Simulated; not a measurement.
# NBa2H, PBE: a self-consistent calculation at fixed positions

Program: an electronic-structure code (development build), plane waves with its own PAW datasets. The cell matches entry 4030485 of the Crystallography Open Database, at 0.976 times its volume per atom.

## Input

Lengths are in Å, energies in eV and positions fractional. Keys for the starting density, mixing and convergence are left out.

```yaml
crystal:
  lattice:
    - [3.99304, 0.0, 0.0]
    - [-1.99652, 3.458076, 0.0]
    - [0.0, -2.305381, 6.775077]
  atoms:
    - { symbol: "N", position: [0.5, 1.0, 0.5] }
    - { symbol: Ba, position: [0.24004, 0.48008, 0.72012] }
    - { symbol: Ba, position: [0.75996, 0.51992, 0.27988] }
    - { symbol: H, position: [0.0, 0.0, 0.0] }
kpoints:
  mp_grid: { grid: [5, 6, 3], shift: [0.5, 0.5, 0.0] }
magnetization:
  spin_polarized: false
scf:
  occupations: { method: fermi_dirac }
  lower_state_search: "off"
hamiltonian:
  pseudopotentials: { kind: paw }
  xc: pbe
basis:
  ecutwfc: 420
```

## Result

- Free energy: -12300.9791 eV per cell, -3075.2448 eV per atom (its zero depends on the PAW datasets)
- Energy extrapolated to zero smearing: -12300.9786 eV per cell
- Valence electrons: 26
- k-points at the start of the run: 45
- Spin: not polarised

Electrons near each atom are the smooth valence density's integral over a sphere (radii in Å: N 1.02, Ba 1.40, H 0.66). The spheres may overlap, only waves up to 11 Å⁻¹ are summed, and the values aren't ionic charges.

| Atom | Electrons |
|---|---|
| N 1 | 4.66 |
| Ba 2 | 7.44 |
| Ba 3 | 7.44 |
| H 4 | 0.61 |

Long-wave Fourier components of the smooth valence density, as its integral over the cell times exp(-iG·r), in electrons:

| h k l | d, Å | Re | Im |
|---|---|---|---|
| 0 0 1 | 6.775 | -6.86 | 0.00 |
| 0 1 -1 | 3.409 | -2.54 | 0.00 |
| 1 0 0 | 3.409 | -2.54 | 0.00 |
| 1 -1 0 | 3.409 | -2.54 | 0.00 |
| 0 0 2 | 3.388 | -3.05 | 0.00 |
| 0 1 0 | 3.274 | -3.26 | 0.00 |
| 1 0 -1 | 3.274 | -3.26 | 0.00 |
| 1 -1 1 | 3.274 | -3.26 | 0.00 |
| 0 1 -2 | 2.859 | 10.4 | 0.00 |
| 1 0 1 | 2.859 | 10.4 | 0.00 |
| 1 -1 -1 | 2.859 | 10.4 | 0.00 |
| 0 1 1 | 2.634 | -0.80 | 0.00 |
| 1 0 -2 | 2.634 | -0.80 | 0.00 |
| 1 -1 2 | 2.634 | -0.80 | 0.00 |

This state isn't known to be the ground state.
